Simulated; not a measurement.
# K4Zr2, PBE with spin-orbit coupling: a self-consistent calculation at fixed positions

Program: an electronic-structure code (development build), plane waves with its own PAW datasets. The cell is strained, with displaced atoms. It was generated, and needn't be a real material.

## Input

Lengths are in Å, energies in eV and positions fractional. Keys for the starting density, mixing and convergence are left out.

```yaml
crystal:
  lattice:
    - [3.370949, 5.853472, -0.074273]
    - [3.391165, -5.865155, 0.113131]
    - [-0.040977, 0.114214, -7.078213]
  atoms:
    - { symbol: K, position: [0.646933, 0.345749, 0.761225] }
    - { symbol: K, position: [0.347662, 0.662428, 0.249404] }
    - { symbol: Zr, position: [0.355843, 0.693413, 0.76238] }
    - { symbol: Zr, position: [0.672118, 0.3558, 0.243102] }
    - { symbol: K, position: [0.002633, 0.002074, 0.982257] }
    - { symbol: K, position: [0.989263, 0.017672, 0.489121] }
kpoints:
  mp_grid: { grid: [3, 3, 3], shift: [0.5, 0.5, 0.0] }
magnetization:
  noncollinear: true
  spin_orbit: true
scf:
  occupations: { method: fermi_dirac, width: 0.089 }
hamiltonian:
  pseudopotentials: { kind: paw_fr }
  xc: pbe
basis:
  ecutwfc: 420
```

## Result

- Free energy: -14512.0588 eV per cell, -2418.6765 eV per atom (its zero depends on the PAW datasets)
- Energy extrapolated to zero smearing: -14511.8595 eV per cell
- Valence electrons: 60
- k-points at the start of the run: 14
- Spin: spinor wavefunctions, with every site's spin moment under 0.01 μB

Electrons near each atom are the smooth valence density's integral over a sphere (radii in Å: K 1.40, Zr 1.40). The spheres may overlap, only waves up to 11 Å⁻¹ are summed, and the values aren't ionic charges.

| Atom | Electrons |
|---|---|
| K 1 | 7.86 |
| K 2 | 7.86 |
| Zr 3 | 9.75 |
| Zr 4 | 9.75 |
| K 5 | 7.83 |
| K 6 | 7.83 |

Long-wave Fourier components of the smooth valence density, as its integral over the cell times exp(-iG·r), in electrons:

| h k l | d, Å | Re | Im |
|---|---|---|---|
| 0 0 1 | 7.075 | 1.82 | 0.29 |
| 0 1 0 | 5.864 | -2.69 | 0.76 |
| 1 -1 0 | 5.857 | 0.41 | 0.46 |
| 1 0 0 | 5.848 | -4.51 | 1.16 |
| 1 -1 1 | 4.585 | -2.90 | -1.54 |
| 0 1 -1 | 4.574 | 2.61 | -1.66 |
| 1 0 1 | 4.521 | 2.34 | -1.49 |
| 1 0 -1 | 4.494 | -4.07 | 0.70 |
| 0 1 1 | 4.458 | -3.92 | 2.82 |
| 1 -1 -1 | 4.442 | 1.64 | -1.23 |
| 0 0 2 | 3.538 | -13.4 | 3.24 |
| 1 -2 0 | 3.386 | 34.4 | 5.25 |
| 1 1 0 | 3.381 | 34.8 | -3.67 |
| 2 -1 0 | 3.377 | 34.5 | 1.59 |

A later search on this cell and these settings reached a state 117 meV per atom lower, so the state above isn't the ground state.
